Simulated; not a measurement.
# CuS, PBE: a self-consistent calculation at fixed positions

Program: an electronic-structure code (development build), plane waves with its own PAW datasets. The cell is a known structure type with other elements put in, then strained and with its atoms displaced. It was generated, and needn't be a real material.

## Input

Lengths are in Å, energies in eV and positions fractional. Keys for the starting density, mixing and convergence are left out.

```yaml
crystal:
  lattice:
    - [3.205711, 0.00324, -0.000649]
    - [0.00324, 3.2105, 0.009547]
    - [-0.000649, 0.009547, 3.202016]
  atoms:
    - { symbol: Cu, position: [0.526031, 0.494196, 0.473427] }
    - { symbol: S, position: [0.006489, 0.995781, 0.98614] }
kpoints:
  mp_grid: { grid: [6, 6, 6], shift: [0.0, 0.5, 0.5] }
magnetization:
  spin_polarized: false
scf:
  occupations: { method: fermi_dirac, width: 0.0312 }
  lower_state_search: "off"
hamiltonian:
  pseudopotentials: { kind: paw }
  xc: pbe
basis:
  ecutwfc: 420
```

## Result

- Free energy: -7526.3062 eV per cell, -3763.1531 eV per atom (its zero depends on the PAW datasets)
- Energy extrapolated to zero smearing: -7526.3030 eV per cell
- Valence electrons: 25
- k-points at the start of the run: 108
- Spin: not polarised

Electrons near each atom are the smooth valence density's integral over a sphere (radii in Å: Cu 1.40, S 1.32). The spheres may overlap, only waves up to 11 Å⁻¹ are summed, and the values aren't ionic charges.

| Atom | Electrons |
|---|---|
| Cu 1 | 18.09 |
| S 2 | 5.08 |

Long-wave Fourier components of the smooth valence density, as the integral over the cell of the density times exp(-iG·r), in electrons:

| h k l | d, Å | Re | Im |
|---|---|---|---|
| 0 1 0 | 3.211 | -12.0 | -0.47 |
| 1 0 0 | 3.206 | -11.9 | 2.32 |
| 0 0 1 | 3.202 | -11.9 | -2.24 |
| 0 1 1 | 2.274 | 13.6 | 2.68 |
| 1 1 0 | 2.271 | 13.7 | -1.61 |
| 1 -1 0 | 2.266 | 13.5 | -2.57 |
| 1 0 -1 | 2.266 | 13.1 | -4.22 |
| 1 0 1 | 2.265 | 13.7 | 0.10 |
| 0 1 -1 | 2.260 | 13.6 | -1.70 |
| 1 1 1 | 1.856 | -10.3 | -0.39 |
| 1 -1 -1 | 1.854 | -9.54 | 3.78 |
| 1 1 -1 | 1.849 | -9.78 | 3.06 |
| 1 -1 1 | 1.846 | -10.2 | 0.36 |
| 0 2 0 | 1.605 | 9.48 | 0.69 |

This state isn't known to be the ground state.
